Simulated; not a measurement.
# Ba2F4Br2Sb2, a composed functional: a self-consistent calculation at fixed positions

Program: an electronic-structure code (development build), plane waves with its own PAW datasets. The cell is a known structure type with other elements put in, at an estimated volume. It was generated, and needn't be a real material.

## Input

Lengths are in Å, energies in eV and positions fractional. Keys for the starting density, mixing and convergence are left out.

```yaml
crystal:
  lattice:
    - [6.114056, 0.0, 0.0]
    - [3.057028, -6.686367, 0.0]
    - [0.0, 0.0, -5.763875]
  atoms:
    - { symbol: Ba, position: [0.8711, 0.2578, 0.75] }
    - { symbol: Ba, position: [0.1289, 0.7422, 0.25] }
    - { symbol: F, position: [0.2839, 0.0, 0.0] }
    - { symbol: F, position: [0.7161, 0.0, 0.5] }
    - { symbol: F, position: [0.7161, 0.0, 0.0] }
    - { symbol: F, position: [0.2839, 0.0, 0.5] }
    - { symbol: Br, position: [0.2468, 0.5064, 0.75] }
    - { symbol: Br, position: [0.7532, 0.4936, 0.25] }
    - { symbol: Sb, position: [0.5694, 0.8612, 0.75] }
    - { symbol: Sb, position: [0.4306, 0.1388, 0.25] }
kpoints:
  mp_grid: { grid: [3, 3, 3], shift: [0.0, 0.5, 0.0] }
magnetization:
  spin_polarized: false
scf:
  occupations: { method: gaussian, width: 0.0143 }
  lower_state_search: "off"
hamiltonian:
  pseudopotentials: { kind: paw }
  xc: { exchange: { rpbe: 0.15, rpw86: 0.85 }, correlation: pbe }
basis:
  ecutwfc: 420
```

## Result

- Free energy: -33944.7190 eV per cell, -3394.4719 eV per atom (its zero depends on the PAW datasets)
- Energy extrapolated to zero smearing: -33944.7190 eV per cell
- Valence electrons: 92
- k-points at the start of the run: 8
- Spin: not polarised

Electrons near each atom are the smooth valence density's integral over a sphere (radii in Å: Ba 1.40, F 0.96, Br 1.40, Sb 1.40). The spheres may overlap, only waves up to 11 Å⁻¹ are summed, and the values aren't ionic charges.

| Atom | Electrons |
|---|---|
| Ba 1 | 7.31 |
| Ba 2 | 7.31 |
| F 3 | 6.74 |
| F 4 | 6.74 |
| F 5 | 6.74 |
| F 6 | 6.74 |
| Br 7 | 6.08 |
| Br 8 | 6.08 |
| Sb 9 | 13.10 |
| Sb 10 | 13.10 |

Long-wave Fourier components of the smooth valence density, as its integral over the cell times exp(-iG·r), in electrons:

| h k l | d, Å | Re | Im |
|---|---|---|---|
| 0 1 0 | 6.686 | 30.8 | 0.00 |
| 1 0 0 | 5.561 | -18.3 | 0.00 |
| 1 1 0 | 5.561 | -18.3 | 0.00 |
| 0 1 1 | 4.366 | -6.41 | 0.00 |
| 0 1 -1 | 4.366 | 6.41 | 0.00 |
| 1 0 1 | 4.002 | -7.98 | 0.00 |
| 1 0 -1 | 4.002 | 7.98 | 0.00 |
| 1 1 1 | 4.002 | 7.98 | 0.00 |
| 1 1 -1 | 4.002 | -7.98 | 0.00 |
| 1 2 0 | 3.602 | -17.3 | 0.00 |
| 1 -1 0 | 3.602 | -17.3 | 0.00 |
| 0 2 0 | 3.343 | 18.3 | 0.00 |
| 2 1 0 | 3.057 | 10.9 | 0.00 |
| 1 2 1 | 3.054 | 27.7 | 0.00 |

This state isn't known to be the ground state.
